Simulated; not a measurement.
# Ru2F6Ni, PBE +U: a self-consistent calculation at fixed positions

Program: an electronic-structure code (development build), plane waves with its own PAW datasets. The cell is a crystal's, with a point defect. It was generated, and needn't be a real material.

## Input

Lengths are in Å, energies in eV and positions fractional. Keys for the starting density, mixing and convergence are left out.

```yaml
crystal:
  lattice:
    - [0.004345, -2.884961, 4.185705]
    - [2.309912, -1.637274, -4.16215]
    - [3.280012, 1.690108, 4.203851]
  atoms:
    - { symbol: Ru, position: [0.998009, 0.992546, 0.983171] }
    - { symbol: Ru, position: [0.498324, 0.490518, 0.495184] }
    - { symbol: F, position: [0.409396, 0.912664, 0.744582] }
    - { symbol: F, position: [0.112799, 0.247325, 0.742017] }
    - { symbol: F, position: [0.730581, 0.598638, 0.762843] }
    - { symbol: F, position: [0.592017, 0.090284, 0.255184] }
    - { symbol: F, position: [0.892602, 0.746198, 0.252543] }
    - { symbol: F, position: [0.255023, 0.41637, 0.252775] }
    - { symbol: Ni, position: [0.741041, 0.139928, 0.554579] }
kpoints:
  mp_grid: { grid: [4, 4, 4], shift: [0.5, 0.0, 0.5] }
magnetization:
  spin_polarized: true
scf:
  occupations: { method: fermi_dirac }
hamiltonian:
  pseudopotentials: { kind: paw }
  xc: pbe
  hubbard:
    projectors: atomic
    sites:
      - { species: Ni, l: d, u_eff: 4.53 }
      - { species: Ru, l: d, u_eff: 0.57 }
basis:
  ecutwfc: 420
```

## Result

- Free energy: -22437.9656 eV per cell, -2493.1073 eV per atom (its zero depends on the PAW datasets)
- Energy extrapolated to zero smearing: -22437.9201 eV per cell
- Valence electrons: 92
- k-points at the start of the run: 32
- Spin: collinear
- Total spin moment of the cell: about 1.9 μB

Electrons near each atom are the smooth valence density's integral over a sphere (radii in Å: Ru 1.40, F 0.96, Ni 1.38). The spheres may overlap, only waves up to 11 Å⁻¹ are summed, and the values aren't ionic charges. The spin moments are the program's own, from other spheres that don't overlap.

| Atom | Electrons | Spin moment, μB |
|---|---|---|
| Ru 1 | 15.33 | 0.09 |
| Ru 2 | 15.45 | 0.09 |
| F 3 | 6.86 | 0.05 |
| F 4 | 6.77 | 0.02 |
| F 5 | 6.77 | 0.03 |
| F 6 | 6.75 | 0.04 |
| F 7 | 6.73 | 0.01 |
| F 8 | 6.70 | 0.01 |
| Ni 9 | 18.05 | 1.33 |

Long-wave Fourier components of the smooth valence density, as its integral over the cell times exp(-iG·r), in electrons:

| h k l | d, Å | Re | Im |
|---|---|---|---|
| 0 0 1 | 4.780 | -15.3 | 6.07 |
| 1 0 0 | 4.226 | -2.62 | 15.0 |
| 1 -1 1 | 4.182 | 9.33 | -10.8 |
| 0 1 0 | 4.178 | 9.68 | -11.4 |
| 1 0 1 | 3.750 | 20.5 | -12.3 |
| 1 -1 0 | 3.738 | 13.6 | 8.10 |
| 0 1 -1 | 3.738 | 10.0 | 7.07 |
| 1 0 -1 | 2.790 | 21.1 | -11.8 |
| 1 -1 2 | 2.770 | 13.0 | 14.4 |
| 0 1 1 | 2.768 | 12.0 | 15.3 |
| 2 -1 1 | 2.542 | 12.0 | 7.68 |
| 1 1 0 | 2.540 | 10.3 | 9.55 |
| 1 -2 1 | 2.517 | 14.2 | -1.81 |
| 0 1 -2 | 2.401 | 12.2 | -3.06 |

This state isn't known to be the ground state.
